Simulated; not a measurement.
# F6CoSn, r2SCAN +U: a self-consistent calculation at fixed positions

Program: an electronic-structure code (development build), plane waves with its own PAW datasets. The cell is strained, with displaced atoms. It was generated, and needn't be a real material.

## Input

Lengths are in Å, energies in eV and positions fractional. Keys for the starting density, mixing and convergence are left out.

```yaml
crystal:
  lattice:
    - [5.089741, 0.101428, -0.062059]
    - [-2.457031, 4.637038, 0.089016]
    - [-0.11387, -3.065489, 4.719183]
  atoms:
    - { symbol: F, position: [0.408697, 0.204208, 0.234043] }
    - { symbol: F, position: [0.022444, 0.447255, 0.252358] }
    - { symbol: F, position: [0.808188, 0.821717, 0.250779] }
    - { symbol: F, position: [0.594786, 0.791067, 0.786733] }
    - { symbol: F, position: [0.979206, 0.566623, 0.749268] }
    - { symbol: F, position: [0.200739, 0.201633, 0.76368] }
    - { symbol: Co, position: [0.499612, 0.028503, 0.504972] }
    - { symbol: Sn, position: [0.00498, 0.002268, 0.00101] }
kpoints:
  mp_grid: { grid: [4, 5, 4], shift: [0.5, 0.0, 0.0] }
magnetization:
  spin_polarized: true
scf:
  occupations: { method: fermi_dirac }
hamiltonian:
  pseudopotentials: { kind: paw }
  xc: r2scan
  hubbard:
    projectors: all-electron-ortho-atomic
    sites: [{ species: Co, l: d, u_eff: 1.96 }]
basis:
  ecutwfc: 500
```

## Result

- Free energy: -16028.7614 eV per cell, -2003.5952 eV per atom (its zero depends on the PAW datasets)
- Energy extrapolated to zero smearing: -16028.7614 eV per cell
- Valence electrons: 73
- k-points at the start of the run: 40
- Spin: collinear
- Total spin moment of the cell: about 3.0 μB

Electrons near each atom are the smooth valence density's integral over a sphere (radii in Å: F 0.96, Co 1.39, Sn 1.40). The spheres may overlap, only waves up to 11 Å⁻¹ are summed, and the values aren't ionic charges. The spin moments are the program's own, from other spheres that don't overlap.

| Atom | Electrons | Spin moment, μB |
|---|---|---|
| F 1 | 6.77 | 0.02 |
| F 2 | 6.69 | 0.01 |
| F 3 | 6.69 | 0.01 |
| F 4 | 6.77 | 0.01 |
| F 5 | 6.72 | 0.01 |
| F 6 | 6.70 | 0.02 |
| Co 7 | 15.27 | 2.76 |
| Sn 8 | 12.81 | 0.00 |

Eigenvalues of the Hubbard occupation matrices (spin up; spin down):

- Co 7 3d: 1.00 1.00 1.00 1.00 1.00; 0.01 0.05 0.06 1.00 1.00

Long-wave Fourier components of the smooth valence density, as the integral over the cell of the density times exp(-iG·r), in electrons:

| h k l | d, Å | Re | Im |
|---|---|---|---|
| 0 0 1 | 4.756 | -1.34 | 0.20 |
| 0 1 -1 | 4.417 | 1.93 | 3.15 |
| 1 0 0 | 4.319 | 2.26 | -0.39 |
| 1 -1 0 | 4.243 | 1.72 | -2.61 |
| 0 1 0 | 3.962 | 19.3 | -2.33 |
| 1 0 -1 | 3.849 | 18.0 | 0.32 |
| 1 -1 1 | 3.689 | 18.7 | 2.98 |
| 1 -1 -1 | 2.816 | 24.6 | 2.64 |
| 0 1 -2 | 2.803 | 25.1 | -1.74 |
| 1 0 1 | 2.793 | 20.8 | -0.79 |
| 1 1 -1 | 2.709 | 6.43 | -2.24 |
| 1 -2 1 | 2.616 | 3.11 | 2.18 |
| 2 -1 0 | 2.543 | 5.32 | 1.82 |
| 0 1 1 | 2.465 | -7.35 | 1.73 |

This state isn't known to be the ground state.
